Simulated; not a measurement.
# Si2ErPd2, LDA with spin-orbit coupling: a self-consistent calculation at fixed positions

Program: an electronic-structure code (development build), plane waves with its own PAW datasets. The cell is strained, with displaced atoms. It was generated, and needn't be a real material.

## Input

Lengths are in Å, energies in eV and positions fractional. Keys for the starting density, mixing and convergence are left out.

```yaml
crystal:
  lattice:
    - [0.080249, 4.072558, -0.04771]
    - [4.082005, 0.080249, 0.055704]
    - [2.013719, 2.134137, -4.887489]
  atoms:
    - { symbol: Si, position: [0.38205, 0.393893, 0.231005] }
    - { symbol: Si, position: [0.623257, 0.614414, 0.765418] }
    - { symbol: Er, position: [0.005916, 0.007261, 0.001758], spin: 3, spin_axis: [0.35325, 0.37437, -0.85736] }
    - { symbol: Pd, position: [0.763564, 0.246737, 0.496168], spin: 1, spin_axis: [0.35325, 0.37437, -0.85736] }
    - { symbol: Pd, position: [0.254505, 0.744471, 0.499331], spin: 1, spin_axis: [0.35325, 0.37437, -0.85736] }
kpoints:
  mp_grid: { grid: [5, 5, 4], shift: [0.5, 0.0, 0.0] }
magnetization:
  noncollinear: true
  spin_orbit: true
scf:
  occupations: { method: fermi_dirac }
hamiltonian:
  pseudopotentials: { kind: paw_fr }
  xc: lda
basis:
  ecutwfc: 420
```

## Result

- Free energy: -26791.5676 eV per cell, -5358.3135 eV per atom (its zero depends on the PAW datasets)
- Energy extrapolated to zero smearing: -26791.4023 eV per cell
- Valence electrons: 66
- k-points at the start of the run: 100
- Spin: spinor wavefunctions
- Total spin moment of the cell: about (-1.6, 1.7, 0.0) μB

Electrons near each atom are the smooth valence density's integral over a sphere (radii in Å: Si 1.40, Er 1.40, Pd 1.40). The spheres may overlap, only waves up to 11 Å⁻¹ are summed, and the values aren't ionic charges. The spin moments are the program's own, under a smooth weight round each atom that overlaps its neighbours', so an atom can show some of a neighbour's spin and they needn't add up to the total.

| Atom | Electrons | Spin moment (x, y, z), μB |
|---|---|---|
| Si 1 | 3.89 | 0.00, 0.00, 0.00 |
| Si 2 | 3.86 | 0.00, 0.00, 0.00 |
| Er 3 | 19.97 | -1.58, 1.65, -0.03 |
| Pd 4 | 17.67 | 0.00, 0.00, 0.00 |
| Pd 5 | 17.67 | 0.00, 0.00, 0.00 |

Long-wave Fourier components of the smooth valence density, as the integral over the cell of the density times exp(-iG·r), in electrons:

| h k l | d, Å | Re | Im |
|---|---|---|---|
| 0 0 1 | 4.889 | -11.3 | -0.63 |
| 0 1 0 | 3.802 | 13.5 | -0.69 |
| 1 0 1 | 3.790 | 13.2 | -0.76 |
| 0 1 1 | 3.727 | 13.7 | -0.90 |
| 1 0 0 | 3.725 | 14.6 | -0.61 |
| 1 1 1 | 2.940 | -6.62 | -1.06 |
| 1 -1 0 | 2.825 | -6.41 | 2.02 |
| 0 1 -1 | 2.582 | 14.0 | -0.47 |
| 1 0 2 | 2.575 | 13.8 | -0.77 |
| 1 1 0 | 2.522 | 32.6 | -1.63 |
| 1 1 2 | 2.516 | 32.5 | -1.35 |
| 1 0 -1 | 2.514 | 12.6 | -0.29 |
| 0 1 2 | 2.512 | 13.5 | -0.85 |
| 1 -1 1 | 2.485 | 32.2 | -1.41 |

This state isn't known to be the ground state. An open f shell has many self-consistent states, and a run often ends in a higher one.
